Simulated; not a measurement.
# Os2Cd4, PBE: a self-consistent calculation at fixed positions

Program: an electronic-structure code (development build), plane waves with its own PAW datasets. The cell is a known structure type with other elements put in, at an estimated volume. It was generated, and needn't be a real material.

## Input

Lengths are in Å, energies in eV and positions fractional. Keys for the starting density, mixing and convergence are left out.

```yaml
crystal:
  lattice:
    - [5.79108853, 0.0, 0.0]
    - [0.0, 5.79108853, 0.0]
    - [0.0, 0.0, 4.09711492]
  atoms:
    - { symbol: Os, position: [0.0, 0.0, 0.0] }
    - { symbol: Os, position: [0.5, 0.5, 0.5] }
    - { symbol: Cd, position: [0.3081, 0.3081, 0.0] }
    - { symbol: Cd, position: [0.1919, 0.8081, 0.5] }
    - { symbol: Cd, position: [0.6919, 0.6919, 0.0] }
    - { symbol: Cd, position: [0.8081, 0.1919, 0.5] }
kpoints:
  mp_grid: { grid: [3, 3, 5], shift: [0.0, 0.0, 0.0] }
magnetization:
  spin_polarized: false
scf:
  occupations: { method: fermi_dirac, width: 0.1336 }
  lower_state_search: "off"
hamiltonian:
  pseudopotentials: { kind: paw }
  xc: pbe
basis:
  ecutwfc: 420
```

## Result

- Free energy: -55778.7270 eV per cell, -9296.4545 eV per atom (its zero depends on the PAW datasets)
- Energy extrapolated to zero smearing: -55778.5462 eV per cell
- Valence electrons: 112
- k-points at the start of the run: 9
- Spin: not polarised

Electrons near each atom are the smooth valence density's integral over a sphere (radii in Å: Os 1.40, Cd 1.40). The spheres may overlap, only waves up to 11 Å⁻¹ are summed, and the values aren't ionic charges.

| Atom | Electrons |
|---|---|
| Os 1 | 14.96 |
| Os 2 | 14.96 |
| Cd 3 | 18.97 |
| Cd 4 | 18.97 |
| Cd 5 | 18.97 |
| Cd 6 | 18.97 |

Long-wave Fourier components of the smooth valence density, as its integral over the cell times exp(-iG·r), in electrons:

| h k l | d, Å | Re | Im |
|---|---|---|---|
| 1 1 0 | 4.095 | 31.5 | 0.00 |
| 1 -1 0 | 4.095 | 31.5 | 0.00 |
| 0 1 1 | 3.345 | -0.33 | 0.00 |
| 0 1 -1 | 3.345 | -0.33 | 0.00 |
| 1 0 1 | 3.345 | -0.33 | 0.00 |
| 1 0 -1 | 3.345 | -0.33 | 0.00 |
| 1 1 1 | 2.896 | -45.7 | 0.00 |
| 1 1 -1 | 2.896 | -45.7 | 0.00 |
| 1 -1 1 | 2.896 | 45.7 | 0.00 |
| 1 -1 -1 | 2.896 | 45.7 | 0.00 |
| 0 2 0 | 2.896 | -21.6 | 0.00 |
| 2 0 0 | 2.896 | -21.6 | 0.00 |
| 1 2 0 | 2.590 | 29.9 | 0.00 |
| 1 -2 0 | 2.590 | -29.9 | 0.00 |

This state isn't known to be the ground state.
